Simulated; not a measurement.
# N8Be4Sb4, PBE: a self-consistent calculation at fixed positions

Program: an electronic-structure code (development build), plane waves with its own PAW datasets. The cell is a known structure type with other elements put in, then strained and with its atoms displaced. It was generated, and needn't be a real material.

## Input

Lengths are in Å, energies in eV and positions fractional. Keys for the starting density, mixing and convergence are left out.

```yaml
crystal:
  lattice:
    - [5.600593, -0.117258, -0.018427]
    - [-0.1354, 6.055605, -0.138142]
    - [-0.017305, -0.11235, 5.048487]
  atoms:
    - { symbol: "N", position: [0.078203, 0.126634, 0.368799] }
    - { symbol: "N", position: [0.924581, 0.873068, 0.875057] }
    - { symbol: "N", position: [0.417096, 0.630355, 0.871002] }
    - { symbol: "N", position: [0.582512, 0.374973, 0.362618] }
    - { symbol: Be, position: [0.080376, 0.621546, 0.993018] }
    - { symbol: Be, position: [0.917741, 0.377595, 0.501309] }
    - { symbol: Be, position: [0.421358, 0.131645, 0.499295] }
    - { symbol: Be, position: [0.583837, 0.872329, 0.994994] }
    - { symbol: "N", position: [0.087446, 0.625699, 0.368095] }
    - { symbol: "N", position: [0.915551, 0.37284, 0.874035] }
    - { symbol: "N", position: [0.408726, 0.123565, 0.866189] }
    - { symbol: "N", position: [0.578838, 0.880638, 0.378582] }
    - { symbol: Sb, position: [0.080894, 0.132093, 0.997745] }
    - { symbol: Sb, position: [0.927168, 0.877301, 0.503046] }
    - { symbol: Sb, position: [0.413852, 0.619775, 0.499872] }
    - { symbol: Sb, position: [0.58351, 0.375148, 0.996593] }
kpoints:
  mp_grid: { grid: [3, 3, 4], shift: [0.5, 0.0, 0.5] }
magnetization:
  spin_polarized: false
scf:
  occupations: { method: fermi_dirac }
  lower_state_search: "off"
hamiltonian:
  pseudopotentials: { kind: paw }
  xc: pbe
basis:
  ecutwfc: 420
```

## Result

- Free energy: -29369.8062 eV per cell, -1835.6129 eV per atom (its zero depends on the PAW datasets)
- Energy extrapolated to zero smearing: -29369.7266 eV per cell
- Valence electrons: 108
- k-points at the start of the run: 18
- Spin: not polarised

Electrons near each atom are the smooth valence density's integral over a sphere (radii in Å: N 1.02, Be 1.31, Sb 1.40). The spheres may overlap, only waves up to 11 Å⁻¹ are summed, and the values aren't ionic charges.

| Atom | Electrons |
|---|---|
| N 1 | 5.25 |
| N 2 | 5.26 |
| N 3 | 5.20 |
| N 4 | 5.25 |
| Be 5 | 2.46 |
| Be 6 | 2.35 |
| Be 7 | 2.46 |
| Be 8 | 2.35 |
| N 9 | 5.17 |
| N 10 | 5.20 |
| N 11 | 5.19 |
| N 12 | 5.08 |
| Sb 13 | 14.47 |
| Sb 14 | 14.33 |
| Sb 15 | 14.33 |
| Sb 16 | 14.36 |

Long-wave Fourier components of the smooth valence density, as its integral over the cell times exp(-iG·r), in electrons:

| h k l | d, Å | Re | Im |
|---|---|---|---|
| 0 1 0 | 6.047 | -0.45 | -0.84 |
| 1 0 0 | 5.596 | 0.72 | -1.15 |
| 0 0 1 | 5.045 | 0.16 | 0.57 |
| 1 -1 0 | 4.199 | 23.9 | 0.01 |
| 1 1 0 | 4.021 | 24.7 | -0.12 |
| 0 1 -1 | 3.963 | -0.31 | -27.7 |
| 0 1 1 | 3.790 | -0.66 | -26.4 |
| 1 0 -1 | 3.762 | 0.02 | 0.75 |
| 1 0 1 | 3.732 | 0.19 | 0.85 |
| 1 -1 1 | 3.268 | 0.44 | -11.3 |
| 1 1 -1 | 3.201 | -1.16 | -12.8 |
| 1 -1 -1 | 3.188 | -0.21 | -11.9 |
| 1 1 1 | 3.091 | -0.44 | -12.7 |
| 0 2 0 | 3.023 | -0.18 | 0.07 |

This state isn't known to be the ground state.
